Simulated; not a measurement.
# SrO6GeTe, PBE: a self-consistent calculation at fixed positions

Program: an electronic-structure code (development build), plane waves with its own PAW datasets. The cell is strained, with displaced atoms. It was generated, and needn't be a real material.

## Input

Lengths are in Å, energies in eV and positions fractional. Keys for the starting density, mixing and convergence are left out.

```yaml
crystal:
  lattice:
    - [2.489657, 4.315975, -0.050636]
    - [-2.462381, 4.300227, -0.029612]
    - [-0.022428, -0.049425, 5.340988]
  atoms:
    - { symbol: Sr, position: [0.004216, 0.009499, 0.98367] }
    - { symbol: O, position: [0.364156, 0.634856, 0.31076] }
    - { symbol: O, position: [0.009497, 0.394294, 0.315761] }
    - { symbol: O, position: [0.616301, 0.988583, 0.306288] }
    - { symbol: O, position: [0.006348, 0.601587, 0.683879] }
    - { symbol: O, position: [0.629222, 0.38877, 0.690027] }
    - { symbol: O, position: [0.363126, 0.993726, 0.683932] }
    - { symbol: Ge, position: [0.642619, 0.679029, 0.483411] }
    - { symbol: Te, position: [0.328489, 0.319963, 0.489717] }
kpoints:
  mp_grid: { grid: [4, 4, 4], shift: [0.5, 0.5, 0.5] }
magnetization:
  spin_polarized: false
scf:
  occupations: { method: cold, width: 0.0365 }
  lower_state_search: "off"
hamiltonian:
  pseudopotentials: { kind: paw }
  xc: pbe
basis:
  ecutwfc: 420
```

## Result

- Free energy: -18222.3366 eV per cell, -2024.7041 eV per atom (its zero depends on the PAW datasets)
- Energy extrapolated to zero smearing: -18222.3366 eV per cell
- Valence electrons: 76
- k-points at the start of the run: 32
- Spin: not polarised

Electrons near each atom are the smooth valence density's integral over a sphere (radii in Å: Sr 1.40, O 0.95, Ge 1.40, Te 1.40). The spheres may overlap, only waves up to 11 Å⁻¹ are summed, and the values aren't ionic charges.

| Atom | Electrons |
|---|---|
| Sr 1 | 8.04 |
| O 2 | 5.89 |
| O 3 | 6.03 |
| O 4 | 5.93 |
| O 5 | 5.87 |
| O 6 | 5.80 |
| O 7 | 5.89 |
| Ge 8 | 15.37 |
| Te 9 | 16.35 |

Long-wave Fourier components of the smooth valence density, as the integral over the cell of the density times exp(-iG·r), in electrons:

| h k l | d, Å | Re | Im |
|---|---|---|---|
| 0 0 1 | 5.340 | -30.0 | -1.34 |
| 1 1 0 | 4.308 | -10.6 | -2.42 |
| 1 0 0 | 4.305 | -9.79 | -2.88 |
| 0 1 0 | 4.282 | -8.68 | 0.23 |
| 1 1 -1 | 3.384 | 16.5 | -1.28 |
| 1 0 -1 | 3.379 | 17.4 | -0.39 |
| 0 1 -1 | 3.344 | 14.3 | -1.31 |
| 0 1 1 | 3.337 | 17.1 | -0.10 |
| 1 0 1 | 3.325 | 17.0 | 3.23 |
| 1 1 1 | 3.323 | 18.5 | 3.49 |
| 0 0 2 | 2.670 | 3.22 | 3.37 |
| 2 1 0 | 2.491 | 8.26 | 3.34 |
| 1 2 0 | 2.478 | 10.3 | 0.70 |
| 1 -1 0 | 2.476 | 7.67 | 2.02 |

This state isn't known to be the ground state.
